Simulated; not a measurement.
# Ru2TmB2, a composed functional: a self-consistent calculation at fixed positions

Program: an electronic-structure code (development build), plane waves with its own PAW datasets. The cell is a crystal's, with a point defect. It was generated, and needn't be a real material.

## Input

Lengths are in Å, energies in eV and positions fractional. Keys for the starting density, mixing and convergence are left out.

```yaml
crystal:
  lattice:
    - [2.754839, 4.772748, -0.026018]
    - [-2.75912, 4.775219, -0.01527]
    - [-0.005928, -0.013147, 3.041555]
  atoms:
    - { symbol: Ru, position: [0.505219, 0.492528, 0.500909] }
    - { symbol: Ru, position: [0.002108, 0.49941, 0.510598] }
    - { symbol: Tm, position: [0.004212, 0.999341, 0.011919] }
    - { symbol: B, position: [0.328246, 0.334483, 0.006008] }
    - { symbol: B, position: [0.655978, 0.672105, 0.009131] }
kpoints:
  mp_grid: { grid: [2, 2, 4], shift: [0, 0, 0] }
magnetization:
  spin_polarized: false
scf:
  occupations: { method: fermi_dirac }
hamiltonian:
  pseudopotentials: { kind: paw }
  xc:
    exchange: pbe
    correlation: pbe
    exx: { coeff: 0.345, omega: 0.109 }
basis:
  ecutwfc: 420
```

## Result

The hybrid ran on the mesh above. Its free energy and density were then corrected to a 4×4×6 mesh, by adding the change that a PBE run showed between the two meshes.

- Free energy: -24982.8037 eV per cell, -4996.5607 eV per atom (its zero depends on the PAW datasets)
- Valence electrons: 61
- k-points at the start of the run: 12
- Spin: not polarised

Electrons near each atom are the smooth valence density's integral over a sphere (radii in Å: Ru 1.40, Tm 1.40, B 1.15). The spheres may overlap, only waves up to 11 Å⁻¹ are summed, and the values aren't ionic charges.

| Atom | Electrons |
|---|---|
| Ru 1 | 15.46 |
| Ru 2 | 15.45 |
| Tm 3 | 20.60 |
| B 4 | 2.73 |
| B 5 | 2.66 |

Long-wave Fourier components of the smooth valence density, as the integral over the cell of the density times exp(-iG·r), in electrons:

| h k l | d, Å | Re | Im |
|---|---|---|---|
| 0 1 0 | 4.777 | -9.09 | -0.55 |
| 1 1 0 | 4.774 | 17.0 | -0.18 |
| 1 0 0 | 4.773 | 16.9 | -0.36 |
| 0 0 1 | 3.042 | -1.47 | -0.59 |
| 1 2 0 | 2.757 | 16.8 | -0.83 |
| 1 -1 0 | 2.757 | 16.8 | -0.82 |
| 2 1 0 | 2.755 | -0.74 | -0.15 |
| 1 1 -1 | 2.575 | 13.3 | 1.01 |
| 1 0 -1 | 2.574 | 13.2 | -0.09 |
| 0 1 -1 | 2.567 | 29.3 | 2.07 |
| 0 1 1 | 2.564 | 29.3 | -1.10 |
| 1 0 1 | 2.556 | 13.2 | -1.07 |
| 1 1 1 | 2.555 | 13.2 | -2.04 |
| 0 2 0 | 2.388 | 27.2 | 0.89 |

A later search on this cell and these settings reached a state 112 meV per atom lower, so the state above isn't the ground state. Spin polarisation was switched off, and a magnetic state may lie much lower.
